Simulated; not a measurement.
# V4Cl4O4, r2SCAN: a self-consistent calculation at fixed positions

Program: an electronic-structure code (development build), plane waves with its own PAW datasets. The cell matches entry 2106692 of the Crystallography Open Database, at 1.040 times its volume per atom.

## Input

Lengths are in Å, energies in eV and positions fractional. Keys for the starting density, mixing and convergence are left out.

```yaml
crystal:
  lattice:
    - [3.82985934, 3.343528, 0.0]
    - [3.82985934, -3.343528, 0.0]
    - [0.0, 0.0, 8.01433529]
  atoms:
    - { symbol: V, position: [0.25, 0.75, 0.1148] }
    - { symbol: V, position: [0.75, 0.25, 0.1148] }
    - { symbol: V, position: [0.25, 0.25, 0.8852] }
    - { symbol: V, position: [0.75, 0.75, 0.8852] }
    - { symbol: Cl, position: [0.0, 0.0, 0.3279] }
    - { symbol: Cl, position: [0.5, 0.5, 0.3279] }
    - { symbol: Cl, position: [0.0, 0.5, 0.6721] }
    - { symbol: Cl, position: [0.5, 0.0, 0.6721] }
    - { symbol: O, position: [0.0, 0.0, 0.9542] }
    - { symbol: O, position: [0.5, 0.5, 0.9542] }
    - { symbol: O, position: [0.0, 0.5, 0.0458] }
    - { symbol: O, position: [0.5, 0.0, 0.0458] }
kpoints:
  mp_grid: { grid: [4, 4, 3], shift: [0.5, 0.5, 0.0] }
magnetization:
  spin_polarized: true
scf:
  occupations: { method: fermi_dirac }
hamiltonian:
  pseudopotentials: { kind: paw }
  xc: r2scan
basis:
  ecutwfc: 500
```

## Result

- Free energy: -18292.7829 eV per cell, -1524.3986 eV per atom (its zero depends on the PAW datasets)
- Energy extrapolated to zero smearing: -18292.7747 eV per cell
- Valence electrons: 104
- k-points at the start of the run: 24 (the crystal's symmetry wasn't imposed)
- Spin: collinear
- Total spin moment of the cell: about 0.0 μB

Electrons near each atom are the smooth valence density's integral over a sphere (radii in Å: V 1.40, Cl 1.28, O 0.95). The spheres may overlap, only waves up to 11 Å⁻¹ are summed, and the values aren't ionic charges. The spin moments are the program's own, from other spheres that don't overlap.

| Atom | Electrons | Spin moment, μB |
|---|---|---|
| V 1 | 12.39 | 1.52 |
| V 2 | 12.39 | -1.52 |
| V 3 | 12.39 | -1.52 |
| V 4 | 12.39 | 1.52 |
| Cl 5 | 6.27 | 0.00 |
| Cl 6 | 6.27 | 0.00 |
| Cl 7 | 6.27 | 0.00 |
| Cl 8 | 6.27 | 0.00 |
| O 9 | 5.78 | 0.00 |
| O 10 | 5.78 | 0.00 |
| O 11 | 5.78 | 0.00 |
| O 12 | 5.78 | 0.00 |

Long-wave Fourier components of the smooth valence density, as its integral over the cell times exp(-iG·r), in electrons:

| h k l | d, Å | Re | Im |
|---|---|---|---|
| 0 0 1 | 8.014 | 46.0 | 0.00 |
| 0 0 2 | 4.007 | 11.6 | 0.00 |
| 1 1 1 | 3.456 | 0.00 | -32.9 |
| 1 1 -1 | 3.456 | 0.00 | 32.9 |
| 1 -1 1 | 3.086 | 0.00 | 14.2 |
| 1 -1 -1 | 3.086 | 0.00 | -14.2 |
| 1 1 2 | 2.769 | 0.00 | -11.6 |
| 1 1 -2 | 2.769 | 0.00 | 11.6 |
| 0 0 3 | 2.671 | 5.43 | 0.00 |
| 1 -1 2 | 2.567 | 0.00 | 46.6 |
| 1 -1 -2 | 2.567 | 0.00 | -46.6 |
| 2 0 0 | 2.519 | -2.64 | 0.00 |
| 0 2 0 | 2.519 | -2.65 | 0.00 |
| 0 2 1 | 2.403 | -10.6 | 0.00 |

This state isn't known to be the ground state.
